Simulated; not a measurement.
# Sr2H2I2, PBE: a self-consistent calculation at fixed positions

Program: an electronic-structure code (development build), plane waves with its own PAW datasets. The cell is strained, with displaced atoms. It was generated, and needn't be a real material.

## Input

Lengths are in Å, energies in eV and positions fractional. Keys for the starting density, mixing and convergence are left out.

```yaml
crystal:
  lattice:
    - [4.574853, 0.060854, 0.073685]
    - [0.060854, 4.432644, -0.041509]
    - [0.142448, -0.080245, 8.516423]
  atoms:
    - { symbol: Sr, position: [0.026942, 0.506233, 0.213687] }
    - { symbol: Sr, position: [0.5014, 0.028991, 0.809809] }
    - { symbol: H, position: [0.027903, 0.012227, 0.972949] }
    - { symbol: H, position: [0.474509, 0.4828, 0.010244] }
    - { symbol: I, position: [0.000314, 0.492318, 0.690633] }
    - { symbol: I, position: [0.461532, 0.01648, 0.302996] }
kpoints:
  mp_grid: { grid: [4, 4, 2], shift: [0.5, 0.5, 0.0] }
magnetization:
  spin_polarized: false
scf:
  occupations: { method: fermi_dirac }
  lower_state_search: "off"
hamiltonian:
  pseudopotentials: { kind: paw }
  xc: pbe
basis:
  ecutwfc: 420
```

## Result

- Free energy: -22151.8314 eV per cell, -3691.9719 eV per atom (its zero depends on the PAW datasets)
- Energy extrapolated to zero smearing: -22151.8314 eV per cell
- Valence electrons: 56
- k-points at the start of the run: 16
- Spin: not polarised

Electrons near each atom are the smooth valence density's integral over a sphere (radii in Å: Sr 1.40, H 0.66, I 1.40). The spheres may overlap, only waves up to 11 Å⁻¹ are summed, and the values aren't ionic charges.

| Atom | Electrons |
|---|---|
| Sr 1 | 7.98 |
| Sr 2 | 7.97 |
| H 3 | 0.60 |
| H 4 | 0.60 |
| I 5 | 15.16 |
| I 6 | 15.19 |

Long-wave Fourier components of the smooth valence density, as its integral over the cell times exp(-iG·r), in electrons:

| h k l | d, Å | Re | Im |
|---|---|---|---|
| 0 0 1 | 8.512 | -3.61 | -0.45 |
| 1 0 0 | 4.572 | 0.31 | -4.68 |
| 0 1 0 | 4.431 | -0.16 | -3.14 |
| 0 0 2 | 4.256 | -27.9 | 0.95 |
| 1 0 1 | 4.085 | -5.43 | 12.4 |
| 1 0 -1 | 3.973 | 2.38 | -11.4 |
| 0 1 -1 | 3.962 | 0.69 | 11.7 |
| 0 1 1 | 3.899 | 1.88 | -11.4 |
| 1 1 0 | 3.226 | -29.5 | 0.01 |
| 1 0 2 | 3.168 | 0.74 | -16.3 |
| 1 -1 0 | 3.139 | -28.3 | -3.28 |
| 0 1 -2 | 3.100 | -0.72 | -17.7 |
| 1 0 -2 | 3.065 | -1.64 | 20.5 |
| 0 1 2 | 3.040 | 1.27 | 20.4 |

This state isn't known to be the ground state.
